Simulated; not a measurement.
# InF4Br2, B3LYP5: a self-consistent calculation at fixed positions

Program: an electronic-structure code (development build), plane waves with its own PAW datasets. The system is an isolated atom, molecule or cluster in a periodic box.

## Input

Lengths are in Å, energies in eV and positions fractional. Keys for the starting density, mixing and convergence are left out.

```yaml
crystal:
  lattice:
    - [17.00379, 0.0, 0.0]
    - [0.0, 17.00379, 0.0]
    - [0.0, 0.0, 17.00379]
  atoms:
    - { symbol: In, position: [0.5, 0.5, 0.5] }
    - { symbol: F, position: [0.605493223, 0.5, 0.5] }
    - { symbol: F, position: [0.5, 0.605493223, 0.5] }
    - { symbol: F, position: [0.394506777, 0.5, 0.5] }
    - { symbol: F, position: [0.5, 0.394506777, 0.5] }
    - { symbol: Br, position: [0.5, 0.5, 0.656354861] }
    - { symbol: Br, position: [0.5, 0.5, 0.343645139] }
kpoints:
  mp_grid: { grid: [1, 1, 1], shift: [0, 0, 0] }
magnetization:
  spin_polarized: true
scf:
  occupations: { method: gaussian, width: 0.0214 }
hamiltonian:
  pseudopotentials: { kind: paw }
  xc: b3lyp5
basis:
  ecutwfc: 420
```

## Result

- Free energy: -14418.5879 eV per cell, -2059.7983 eV per atom (its zero depends on the PAW datasets)
- Valence electrons: 55
- Spin: collinear
- Total spin moment of the cell: about -3.0 μB

Electrons near each atom are the smooth valence density's integral over a sphere (radii in Å: In 1.40, F 0.96, Br 1.40). The spheres may overlap, only waves up to 11 Å⁻¹ are summed, and the values aren't ionic charges. The spin moments are the program's own, from other spheres that don't overlap.

| Atom | Electrons | Spin moment, μB |
|---|---|---|
| In 1 | 13.29 | -0.15 |
| F 2 | 6.75 | -0.22 |
| F 3 | 6.75 | -0.22 |
| F 4 | 6.75 | -0.22 |
| F 5 | 6.75 | -0.22 |
| Br 6 | 5.76 | -0.68 |
| Br 7 | 5.76 | -0.68 |

Long-wave Fourier components of the smooth valence density, as its integral over the cell times exp(-iG·r), in electrons:

| h k l | d, Å | Re | Im |
|---|---|---|---|
| 0 0 1 | 17.004 | -48.2 | 0.00 |
| 0 1 0 | 17.004 | -51.0 | 0.00 |
| 1 0 0 | 17.004 | -51.0 | 0.00 |
| 0 1 1 | 12.024 | 44.5 | 0.03 |
| 0 1 -1 | 12.024 | 44.5 | -0.03 |
| 1 0 1 | 12.024 | 44.5 | -0.03 |
| 1 0 -1 | 12.024 | 44.5 | 0.03 |
| 1 1 0 | 12.024 | 47.2 | 0.00 |
| 1 -1 0 | 12.024 | 47.2 | 0.00 |
| 1 1 1 | 9.817 | -40.8 | 0.00 |
| 1 1 -1 | 9.817 | -40.8 | 0.00 |
| 1 -1 1 | 9.817 | -40.8 | 0.00 |
| 1 -1 -1 | 9.817 | -40.8 | 0.00 |
| 0 0 2 | 8.502 | 34.8 | 0.00 |

This state isn't known to be the ground state.
